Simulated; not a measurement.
# CuO4Gd2, PBE: a self-consistent calculation at fixed positions

Program: an electronic-structure code (development build), plane waves with its own PAW datasets. The cell matches entry 2020198 of the Crystallography Open Database, at 1.043 times its volume per atom.

## Input

Lengths are in Å, energies in eV and positions fractional. Keys for the starting density, mixing and convergence are left out.

```yaml
crystal:
  lattice:
    - [0.0, 3.947283, 0.0]
    - [3.947283, 0.0, 0.0]
    - [1.973642, 1.973642, -6.023359]
  atoms:
    - { symbol: Cu, position: [0.0, 0.0, 0.0] }
    - { symbol: O, position: [0.5, 0.0, 0.0] }
    - { symbol: O, position: [0.0, 0.5, 0.0] }
    - { symbol: O, position: [0.75, 0.25, 0.5] }
    - { symbol: O, position: [0.25, 0.75, 0.5] }
    - { symbol: Gd, position: [0.34916, 0.34916, 0.30168] }
    - { symbol: Gd, position: [0.65084, 0.65084, 0.69832] }
kpoints:
  mp_grid: { grid: [5, 5, 3], shift: [0.0, 0.0, 0.0] }
magnetization:
  spin_polarized: false
scf:
  occupations: { method: fermi_dirac }
  lower_state_search: "off"
hamiltonian:
  pseudopotentials: { kind: paw }
  xc: pbe
basis:
  ecutwfc: 420
```

## Result

- Free energy: -27552.6631 eV per cell, -3936.0947 eV per atom (its zero depends on the PAW datasets)
- Energy extrapolated to zero smearing: -27551.9332 eV per cell
- Valence electrons: 79
- k-points at the start of the run: 24
- Spin: not polarised

Electrons near each atom are the smooth valence density's integral over a sphere (radii in Å: Cu 1.40, O 0.95, Gd 1.40). The spheres may overlap, only waves up to 11 Å⁻¹ are summed, and the values aren't ionic charges.

| Atom | Electrons |
|---|---|
| Cu 1 | 18.98 |
| O 2 | 5.62 |
| O 3 | 5.62 |
| O 4 | 5.68 |
| O 5 | 5.68 |
| Gd 6 | 15.84 |
| Gd 7 | 15.84 |

Long-wave Fourier components of the smooth valence density, as its integral over the cell times exp(-iG·r), in electrons:

| h k l | d, Å | Re | Im |
|---|---|---|---|
| 0 0 1 | 6.023 | 7.72 | 0.00 |
| 0 1 0 | 3.751 | 1.30 | 0.00 |
| 0 1 1 | 3.751 | 1.30 | 0.00 |
| 1 0 0 | 3.751 | 1.30 | 0.00 |
| 1 0 1 | 3.751 | 1.30 | 0.00 |
| 0 0 2 | 3.012 | 15.8 | 0.00 |
| 0 1 2 | 2.815 | 33.1 | 0.00 |
| 0 1 -1 | 2.815 | 33.1 | 0.00 |
| 1 0 2 | 2.815 | 33.1 | 0.00 |
| 1 0 -1 | 2.815 | 33.1 | 0.00 |
| 1 1 1 | 2.791 | 16.5 | 0.00 |
| 1 -1 0 | 2.791 | 16.5 | 0.00 |
| 1 1 0 | 2.533 | 7.71 | 0.00 |
| 1 -1 1 | 2.533 | 7.71 | 0.00 |

This state isn't known to be the ground state.
